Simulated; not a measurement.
# Ho2Ge2P2, r2SCAN0: a self-consistent calculation at fixed positions

Program: an electronic-structure code (development build), plane waves with its own PAW datasets. The cell is a known structure type with other elements put in, at an estimated volume. It was generated, and needn't be a real material.

## Input

Lengths are in Å, energies in eV and positions fractional. Keys for the starting density, mixing and convergence are left out.

```yaml
crystal:
  lattice:
    - [3.694749, 0.0, 0.0]
    - [0.0, 3.694749, 0.0]
    - [0.0, 0.0, 8.197169]
  atoms:
    - { symbol: Ho, position: [0.25, 0.25, 0.24875] }
    - { symbol: Ho, position: [0.75, 0.75, 0.75125] }
    - { symbol: Ge, position: [0.75, 0.25, 0.0] }
    - { symbol: Ge, position: [0.25, 0.75, 0.0] }
    - { symbol: P, position: [0.25, 0.25, 0.61556] }
    - { symbol: P, position: [0.75, 0.75, 0.38444] }
kpoints:
  mp_grid: { grid: [3, 3, 1], shift: [0, 0, 0] }
magnetization:
  spin_polarized: false
scf:
  occupations: { method: fermi_dirac, width: 0.0123 }
hamiltonian:
  pseudopotentials: { kind: paw }
  xc: r2scan0
basis:
  ecutwfc: 500
```

## Result

The hybrid ran on the mesh above. Its free energy and density were then corrected to a 5×5×3 mesh, by adding the change that an r2SCAN run showed between the two meshes.

- Free energy: -32768.1169 eV per cell, -5461.3528 eV per atom (its zero depends on the PAW datasets)
- Valence electrons: 80
- Spin: not polarised

Electrons near each atom are the smooth valence density's integral over a sphere (radii in Å: Ho 1.40, Ge 1.40, P 1.39). The spheres may overlap, only waves up to 11 Å⁻¹ are summed, and the values aren't ionic charges.

| Atom | Electrons |
|---|---|
| Ho 1 | 19.02 |
| Ho 2 | 19.02 |
| Ge 3 | 13.36 |
| Ge 4 | 13.36 |
| P 5 | 4.36 |
| P 6 | 4.36 |

Long-wave Fourier components of the smooth valence density, as its integral over the cell times exp(-iG·r), in electrons:

| h k l | d, Å | Re | Im |
|---|---|---|---|
| 0 0 1 | 8.197 | 20.1 | 0.00 |
| 0 0 2 | 4.099 | -9.07 | 0.00 |
| 0 1 1 | 3.368 | -25.9 | 0.00 |
| 0 1 -1 | 3.368 | 25.9 | 0.00 |
| 1 0 1 | 3.368 | -26.0 | 0.00 |
| 1 0 -1 | 3.368 | 26.0 | 0.00 |
| 0 1 2 | 2.744 | -3.25 | 0.00 |
| 0 1 -2 | 2.744 | 3.25 | 0.00 |
| 1 0 2 | 2.744 | -3.23 | 0.00 |
| 1 0 -2 | 2.744 | 3.23 | 0.00 |
| 0 0 3 | 2.732 | 19.1 | 0.00 |
| 1 1 0 | 2.613 | -8.54 | 0.00 |
| 1 -1 0 | 2.613 | 8.54 | 0.00 |
| 1 1 1 | 2.489 | 18.5 | -0.03 |

A later search on this cell and these settings reached a lower state, so the state above isn't the ground state.
